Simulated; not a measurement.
# Rh4Sr2B4, r2SCAN0: a self-consistent calculation at fixed positions

Program: an electronic-structure code (development build), plane waves with its own PAW datasets. The cell is strained, with displaced atoms. It was generated, and needn't be a real material.

## Input

Lengths are in Å, energies in eV and positions fractional. Keys for the starting density, mixing and convergence are left out.

```yaml
crystal:
  lattice:
    - [0.028307, 4.87954, 3.160539]
    - [0.010706, -4.7764, 2.998673]
    - [5.353995, -0.041578, -3.044846]
  atoms:
    - { symbol: Rh, position: [0.369503, 0.365925, 0.740267] }
    - { symbol: Rh, position: [0.630289, 0.631784, 0.250368] }
    - { symbol: Rh, position: [0.390622, 0.887569, 0.763774] }
    - { symbol: Rh, position: [0.127448, 0.627701, 0.245625] }
    - { symbol: Sr, position: [0.998202, 0.997163, 0.998594] }
    - { symbol: Sr, position: [0.747041, 0.252403, 0.501732] }
    - { symbol: B, position: [0.328315, 0.6756, 0.995274] }
    - { symbol: B, position: [0.670231, 0.330705, 0.001702] }
    - { symbol: B, position: [0.423461, 0.583218, 0.501155] }
    - { symbol: B, position: [0.075122, 0.91892, 0.504409] }
kpoints:
  mp_grid: { grid: [2, 2, 2], shift: [0, 0, 0] }
magnetization:
  spin_polarized: false
scf:
  occupations: { method: cold, width: 0.0105 }
hamiltonian:
  pseudopotentials: { kind: paw }
  xc: r2scan0
basis:
  ecutwfc: 500
```

## Result

The hybrid ran on the mesh above. Its free energy and density were then corrected to a 4×4×4 mesh, by adding the change that an r2SCAN run showed between the two meshes.

- Free energy: -33397.3479 eV per cell, -3339.7348 eV per atom (its zero depends on the PAW datasets)
- Valence electrons: 100
- k-points at the start of the run: 8
- Spin: not polarised

Electrons near each atom are the smooth valence density's integral over a sphere (radii in Å: Rh 1.40, Sr 1.40, B 1.15). The spheres may overlap, only waves up to 11 Å⁻¹ are summed, and the values aren't ionic charges.

| Atom | Electrons |
|---|---|
| Rh 1 | 16.65 |
| Rh 2 | 16.62 |
| Rh 3 | 16.68 |
| Rh 4 | 16.59 |
| Sr 5 | 8.04 |
| Sr 6 | 8.03 |
| B 7 | 2.84 |
| B 8 | 2.85 |
| B 9 | 2.81 |
| B 10 | 2.80 |

Long-wave Fourier components of the smooth valence density, as its integral over the cell times exp(-iG·r), in electrons:

| h k l | d, Å | Re | Im |
|---|---|---|---|
| 0 0 1 | 5.373 | 0.74 | 0.23 |
| 1 -1 0 | 4.826 | -0.03 | -0.26 |
| 1 0 0 | 4.756 | -15.5 | -14.0 |
| 1 0 -1 | 4.709 | -14.3 | 15.1 |
| 0 1 0 | 4.633 | -13.0 | 14.3 |
| 0 1 -1 | 4.602 | -15.3 | -13.8 |
| 1 -1 1 | 3.596 | 5.16 | 0.15 |
| 1 -1 -1 | 3.584 | 4.94 | 0.10 |
| 1 1 -1 | 3.078 | 0.04 | 1.09 |
| 1 0 1 | 2.980 | 18.0 | -19.2 |
| 0 1 1 | 2.946 | 20.7 | 20.1 |
| 1 0 -2 | 2.945 | 18.3 | 18.5 |
| 0 1 -2 | 2.922 | 18.6 | -19.9 |
| 2 -1 0 | 2.798 | -6.36 | 7.18 |

This state isn't known to be the ground state.
